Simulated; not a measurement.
# Pt3Y, a composed functional: a self-consistent calculation at fixed positions

Program: an electronic-structure code (development build), plane waves with its own PAW datasets. The cell is a known structure type with other elements put in, then strained and with its atoms displaced. It was generated, and needn't be a real material.

## Input

Lengths are in Å, energies in eV and positions fractional. Keys for the starting density, mixing and convergence are left out.

```yaml
crystal:
  lattice:
    - [4.166796, -0.010352, -0.067908]
    - [-0.010352, 4.125442, 0.069153]
    - [-0.067908, 0.069153, 4.258984]
  atoms:
    - { symbol: Pt, position: [0.984225, 0.545829, 0.509312] }
    - { symbol: Pt, position: [0.456412, 0.0126, 0.475246] }
    - { symbol: Pt, position: [0.485566, 0.437342, 0.977229] }
    - { symbol: "Y", position: [0.013595, 0.037944, 0.001547] }
kpoints:
  mp_grid: { grid: [3, 3, 3], shift: [0, 0, 0] }
magnetization:
  spin_polarized: false
scf:
  occupations: { method: fermi_dirac, width: 0.0393 }
hamiltonian:
  pseudopotentials: { kind: paw }
  xc:
    exchange: hjs_pbesol
    correlation: pbesol
    exx: { coeff: 0.26, omega: 0.216 }
basis:
  ecutwfc: 420
```

## Result

The hybrid ran on the mesh above. Its free energy and density were then corrected to a 4×5×4 mesh, by adding the change that a PBEsol run showed between the two meshes.

- Free energy: -41086.2433 eV per cell, -10271.5608 eV per atom (its zero depends on the PAW datasets)
- Valence electrons: 65
- k-points at the start of the run: 14
- Spin: not polarised

Electrons near each atom are the smooth valence density's integral over a sphere (radii in Å: Pt 1.40, Y 1.40). The spheres may overlap, only waves up to 11 Å⁻¹ are summed, and the values aren't ionic charges.

| Atom | Electrons |
|---|---|
| Pt 1 | 16.96 |
| Pt 2 | 17.00 |
| Pt 3 | 17.05 |
| Y 4 | 9.10 |

Long-wave Fourier components of the smooth valence density, as its integral over the cell times exp(-iG·r), in electrons:

| h k l | d, Å | Re | Im |
|---|---|---|---|
| 0 0 1 | 4.256 | -6.59 | 0.56 |
| 1 0 0 | 4.165 | -6.12 | -4.25 |
| 0 1 0 | 4.124 | -5.21 | -4.15 |
| 1 0 -1 | 3.026 | -5.65 | -0.28 |
| 0 1 1 | 3.011 | -4.88 | -11.5 |
| 1 -1 0 | 2.937 | -4.63 | -10.2 |
| 1 0 1 | 2.930 | -6.30 | 1.06 |
| 1 1 0 | 2.924 | -6.65 | 3.27 |
| 0 1 -1 | 2.914 | -5.32 | -3.77 |
| 1 -1 -1 | 2.471 | 28.4 | 2.37 |
| 1 1 1 | 2.411 | 26.7 | 4.57 |
| 1 1 -1 | 2.409 | 28.6 | 0.91 |
| 1 -1 1 | 2.367 | 27.0 | 5.91 |
| 0 0 2 | 2.128 | 23.7 | 3.30 |

This state isn't known to be the ground state.
